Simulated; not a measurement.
# K20, a composed functional: a self-consistent calculation at fixed positions

Program: an electronic-structure code (development build), plane waves with its own PAW datasets. The cell is a slab in vacuum. It was generated, and needn't be a real material.

## Input

Lengths are in Å, energies in eV and positions fractional. Keys for the starting density, mixing and convergence are left out.

```yaml
crystal:
  lattice:
    - [4.283214, 0.0, 0.0]
    - [-0.049083, 7.054613, 0.0]
    - [0.0, 0.0, 58.14770614]
  atoms:
    - { symbol: K, position: [0.831284, 0.182858, 0.14617946] }
    - { symbol: K, position: [0.398892, 0.737736, 0.19081812] }
    - { symbol: K, position: [0.249325, 0.240988, 0.22471905] }
    - { symbol: K, position: [0.924269, 0.741346, 0.26355005] }
    - { symbol: K, position: [0.535111, 0.266041, 0.295497] }
    - { symbol: K, position: [0.205923, 0.796175, 0.34103076] }
    - { symbol: K, position: [0.928487, 0.211379, 0.36905659] }
    - { symbol: K, position: [0.805206, 0.791916, 0.40950089] }
    - { symbol: K, position: [0.371797, 0.180798, 0.4354326] }
    - { symbol: K, position: [0.952594, 0.690491, 0.48126064] }
    - { symbol: K, position: [0.703196, 0.205407, 0.51420779] }
    - { symbol: K, position: [0.294752, 0.727187, 0.55473791] }
    - { symbol: K, position: [0.074033, 0.142362, 0.59002704] }
    - { symbol: K, position: [0.897297, 0.673534, 0.63239992] }
    - { symbol: K, position: [0.566542, 0.162811, 0.66150566] }
    - { symbol: K, position: [0.075418, 0.711546, 0.71190118] }
    - { symbol: K, position: [0.9718, 0.160461, 0.72685693] }
    - { symbol: K, position: [0.556947, 0.71985, 0.77391815] }
    - { symbol: K, position: [0.230717, 0.228838, 0.80538426] }
    - { symbol: K, position: [0.904394, 0.624795, 0.85382055] }
kpoints:
  mp_grid: { grid: [4, 3, 1], shift: [0.5, 0.5, 0.0] }
magnetization:
  spin_polarized: false
scf:
  occupations: { method: methfessel_paxton, width: 0.078 }
  lower_state_search: "off"
hamiltonian:
  pseudopotentials: { kind: paw }
  xc: { exchange: pbe, correlation: none }
efield:
  axis: 3
  dipole_correction: true
basis:
  ecutwfc: 420
```

## Result

- Free energy: -30344.0306 eV per cell, -1517.2015 eV per atom (its zero depends on the PAW datasets)
- Energy extrapolated to zero smearing: -30344.0293 eV per cell
- Valence electrons: 180
- k-points at the start of the run: 6
- Spin: not polarised

Electrons near each atom are the smooth valence density's integral over a sphere (radii in Å: K 1.40). The spheres may overlap, only waves up to 11 Å⁻¹ are summed, and the values aren't ionic charges.

| Atom | Electrons |
|---|---|
| K 1 | 7.78 |
| K 2 | 7.79 |
| K 3 | 7.80 |
| K 4 | 7.80 |
| K 5 | 7.80 |
| K 6 | 7.80 |
| K 7 | 7.81 |
| K 8 | 7.81 |
| K 9 | 7.81 |
| K 10 | 7.80 |
| K 11 | 7.80 |
| K 12 | 7.80 |
| K 13 | 7.80 |
| K 14 | 7.80 |
| K 15 | 7.80 |
| K 16 | 7.81 |
| K 17 | 7.81 |
| K 18 | 7.80 |
| K 19 | 7.79 |
| K 20 | 7.78 |

Long-wave Fourier components of the smooth valence density, as its integral over the cell times exp(-iG·r), in electrons:

| h k l | d, Å | Re | Im |
|---|---|---|---|
| 0 0 1 | 58.148 | -58.2 | -0.53 |
| 0 0 2 | 29.074 | -38.9 | 0.67 |
| 0 0 3 | 19.383 | -11.9 | -3.00 |
| 0 0 4 | 14.537 | 3.37 | 3.07 |
| 0 0 5 | 11.630 | 11.3 | 1.61 |
| 0 0 6 | 9.691 | 6.04 | -3.70 |
| 0 0 7 | 8.307 | 5.82 | 1.74 |
| 0 0 8 | 7.269 | 3.43 | -0.53 |
| 0 1 0 | 7.055 | 11.1 | 1.35 |
| 0 1 1 | 7.003 | -17.1 | -7.78 |
| 0 1 -1 | 7.003 | -4.08 | 3.91 |
| 0 1 2 | 6.856 | -4.61 | -5.07 |
| 0 1 -2 | 6.856 | 6.88 | 5.65 |
| 0 1 3 | 6.629 | 4.39 | -9.09 |

This state isn't known to be the ground state.
